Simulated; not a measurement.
# P2Tl2Mn2, PBEsol: a self-consistent calculation at fixed positions

Program: an electronic-structure code (development build), plane waves with its own PAW datasets. The cell is a known structure type with other elements put in, then strained and with its atoms displaced. It was generated, and needn't be a real material.

## Input

Lengths are in Å, energies in eV and positions fractional. Keys for the starting density, mixing and convergence are left out.

```yaml
crystal:
  lattice:
    - [4.008846, 0.016368, -0.006949]
    - [0.016368, 3.987784, -0.022841]
    - [-0.014186, -0.046626, 8.262613]
  atoms:
    - { symbol: P, position: [0.023157, 0.477004, 0.140651] }
    - { symbol: P, position: [0.517923, 0.052116, 0.870185] }
    - { symbol: Tl, position: [0.0391, 0.519602, 0.661552] }
    - { symbol: Tl, position: [0.530825, 0.035632, 0.308282] }
    - { symbol: Mn, position: [0.016056, 0.984077, 0.008289] }
    - { symbol: Mn, position: [0.458286, 0.483216, 0.000672] }
kpoints:
  mp_grid: { grid: [5, 5, 2], shift: [0.0, 0.5, 0.5] }
magnetization:
  spin_polarized: false
scf:
  occupations: { method: fermi_dirac }
  lower_state_search: "off"
hamiltonian:
  pseudopotentials: { kind: paw }
  xc: pbesol
basis:
  ecutwfc: 420
```

## Result

- Free energy: -31808.9358 eV per cell, -5301.4893 eV per atom (its zero depends on the PAW datasets)
- Energy extrapolated to zero smearing: -31808.7999 eV per cell
- Valence electrons: 66
- k-points at the start of the run: 25
- Spin: not polarised

Electrons near each atom are the smooth valence density's integral over a sphere (radii in Å: P 1.39, Tl 1.40, Mn 1.40). The spheres may overlap, only waves up to 11 Å⁻¹ are summed, and the values aren't ionic charges.

| Atom | Electrons |
|---|---|
| P 1 | 4.97 |
| P 2 | 4.97 |
| Tl 3 | 11.16 |
| Tl 4 | 11.22 |
| Mn 5 | 14.93 |
| Mn 6 | 15.16 |

Long-wave Fourier components of the smooth valence density, as its integral over the cell times exp(-iG·r), in electrons:

| h k l | d, Å | Re | Im |
|---|---|---|---|
| 0 0 1 | 8.262 | 23.7 | -2.00 |
| 0 0 2 | 4.131 | 12.9 | -3.32 |
| 1 0 0 | 4.009 | 0.22 | -4.92 |
| 0 1 0 | 3.987 | -0.25 | -2.29 |
| 1 0 -1 | 3.611 | -3.71 | -13.8 |
| 0 1 -1 | 3.607 | 3.62 | 10.6 |
| 1 0 1 | 3.602 | 1.50 | 6.28 |
| 0 1 1 | 3.575 | -0.75 | -12.0 |
| 0 1 -2 | 2.885 | -3.82 | -11.7 |
| 1 0 -2 | 2.882 | 4.83 | 10.3 |
| 1 0 2 | 2.872 | -0.84 | -18.1 |
| 0 1 2 | 2.853 | 0.37 | 12.8 |
| 1 1 0 | 2.839 | 4.42 | 9.34 |
| 1 -1 0 | 2.816 | 3.87 | 0.27 |

This state isn't known to be the ground state.
